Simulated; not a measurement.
# Tl2Pt4, r2SCAN: a self-consistent calculation at fixed positions

Program: an electronic-structure code (development build), plane waves with its own PAW datasets. The cell is a known structure type with other elements put in, at an estimated volume. It was generated, and needn't be a real material.

## Input

Lengths are in Å, energies in eV and positions fractional. Keys for the starting density, mixing and convergence are left out.

```yaml
crystal:
  lattice:
    - [0.0, 3.889347, 3.889347]
    - [3.889347, 0.0, 3.889347]
    - [3.889347, 3.889347, 0.0]
  atoms:
    - { symbol: Tl, position: [0.0, 0.0, 0.0] }
    - { symbol: Tl, position: [0.25, 0.25, 0.25] }
    - { symbol: Pt, position: [0.625, 0.625, 0.625] }
    - { symbol: Pt, position: [0.125, 0.625, 0.625] }
    - { symbol: Pt, position: [0.625, 0.625, 0.125] }
    - { symbol: Pt, position: [0.625, 0.125, 0.625] }
kpoints:
  mp_grid: { grid: [4, 4, 4], shift: [0.0, 0.0, 0.0] }
magnetization:
  spin_polarized: false
scf:
  occupations: { method: fermi_dirac }
  lower_state_search: "off"
hamiltonian:
  pseudopotentials: { kind: paw }
  xc: r2scan
basis:
  ecutwfc: 500
```

## Result

- Free energy: -73064.6220 eV per cell, -12177.4370 eV per atom (its zero depends on the PAW datasets)
- Energy extrapolated to zero smearing: -73064.5316 eV per cell
- Valence electrons: 98
- k-points at the start of the run: 8
- Spin: not polarised

Electrons near each atom are the smooth valence density's integral over a sphere (radii in Å: Tl 1.40, Pt 1.40). The spheres may overlap, only waves up to 11 Å⁻¹ are summed, and the values aren't ionic charges.

| Atom | Electrons |
|---|---|
| Tl 1 | 11.23 |
| Tl 2 | 11.23 |
| Pt 3 | 16.97 |
| Pt 4 | 16.97 |
| Pt 5 | 16.97 |
| Pt 6 | 16.97 |

Long-wave Fourier components of the smooth valence density, as its integral over the cell times exp(-iG·r), in electrons:

| h k l | d, Å | Re | Im |
|---|---|---|---|
| 0 0 1 | 4.491 | -10.6 | 10.6 |
| 0 1 0 | 4.491 | -10.6 | 10.6 |
| 1 0 0 | 4.491 | -10.6 | 10.6 |
| 1 1 1 | 4.491 | -10.6 | -10.6 |
| 1 1 2 | 2.750 | 12.4 | 0.00 |
| 1 2 1 | 2.750 | 12.4 | 0.00 |
| 1 -1 0 | 2.750 | 12.4 | 0.00 |
| 2 1 1 | 2.750 | 12.4 | 0.00 |
| 0 1 -1 | 2.750 | 12.4 | 0.00 |
| 1 0 -1 | 2.750 | 12.4 | 0.00 |
| 1 2 0 | 2.345 | 16.7 | 16.7 |
| 1 -1 1 | 2.345 | 16.7 | -16.7 |
| 1 -1 -1 | 2.345 | 16.7 | 16.7 |
| 2 1 0 | 2.345 | 16.7 | 16.7 |

This state isn't known to be the ground state.
